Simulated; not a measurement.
# Au2U, PBE: a self-consistent calculation at fixed positions

Program: an electronic-structure code (development build), plane waves with its own PAW datasets. The cell matches entry 1510475 of the Crystallography Open Database, at 1.049 times its volume per atom.

## Input

Lengths are in Å, energies in eV and positions fractional. Keys for the starting density, mixing and convergence are left out.

```yaml
crystal:
  lattice:
    - [4.832788, 0.0, 0.0]
    - [-2.416394, 4.185321, 0.0]
    - [0.0, 0.0, 3.160213]
  atoms:
    - { symbol: Au, position: [0.3333, 0.6667, 0.5] }
    - { symbol: Au, position: [0.6666, 0.3333, 0.5] }
    - { symbol: U, position: [0.0, 0.0, 0.0] }
kpoints:
  mp_grid: { grid: [4, 4, 6], shift: [0.0, 0.0, 0.0] }
magnetization:
  spin_polarized: false
scf:
  occupations: { method: gaussian, width: 0.0241 }
  lower_state_search: "off"
hamiltonian:
  pseudopotentials: { kind: paw }
  xc: pbe
basis:
  ecutwfc: 420
```

## Result

- Free energy: -40389.6368 eV per cell, -13463.2123 eV per atom (its zero depends on the PAW datasets)
- Energy extrapolated to zero smearing: -40389.6352 eV per cell
- Valence electrons: 52
- k-points at the start of the run: 28
- Spin: not polarised

Electrons near each atom are the smooth valence density's integral over a sphere (radii in Å: Au 1.40, U 1.40). The spheres may overlap, only waves up to 11 Å⁻¹ are summed, and the values aren't ionic charges.

| Atom | Electrons |
|---|---|
| Au 1 | 17.92 |
| Au 2 | 17.92 |
| U 3 | 10.86 |

Long-wave Fourier components of the smooth valence density, as the integral over the cell of the density times exp(-iG·r), in electrons:

| h k l | d, Å | Re | Im |
|---|---|---|---|
| 0 1 0 | 4.185 | -6.28 | 0.00 |
| 1 0 0 | 4.185 | -6.29 | 0.00 |
| 1 -1 0 | 4.185 | -6.29 | 0.00 |
| 0 0 1 | 3.160 | -18.7 | 0.00 |
| 0 1 1 | 2.522 | 13.5 | 0.00 |
| 0 1 -1 | 2.522 | 13.5 | 0.00 |
| 1 0 1 | 2.522 | 13.5 | 0.00 |
| 1 0 -1 | 2.522 | 13.5 | 0.00 |
| 1 -1 1 | 2.522 | 13.5 | 0.00 |
| 1 -1 -1 | 2.522 | 13.5 | 0.00 |
| 1 1 0 | 2.416 | 22.1 | 0.01 |
| 1 -2 0 | 2.416 | 22.1 | 0.01 |
| 2 -1 0 | 2.416 | 22.1 | 0.01 |
| 0 2 0 | 2.093 | -5.15 | 0.00 |

This state isn't known to be the ground state.
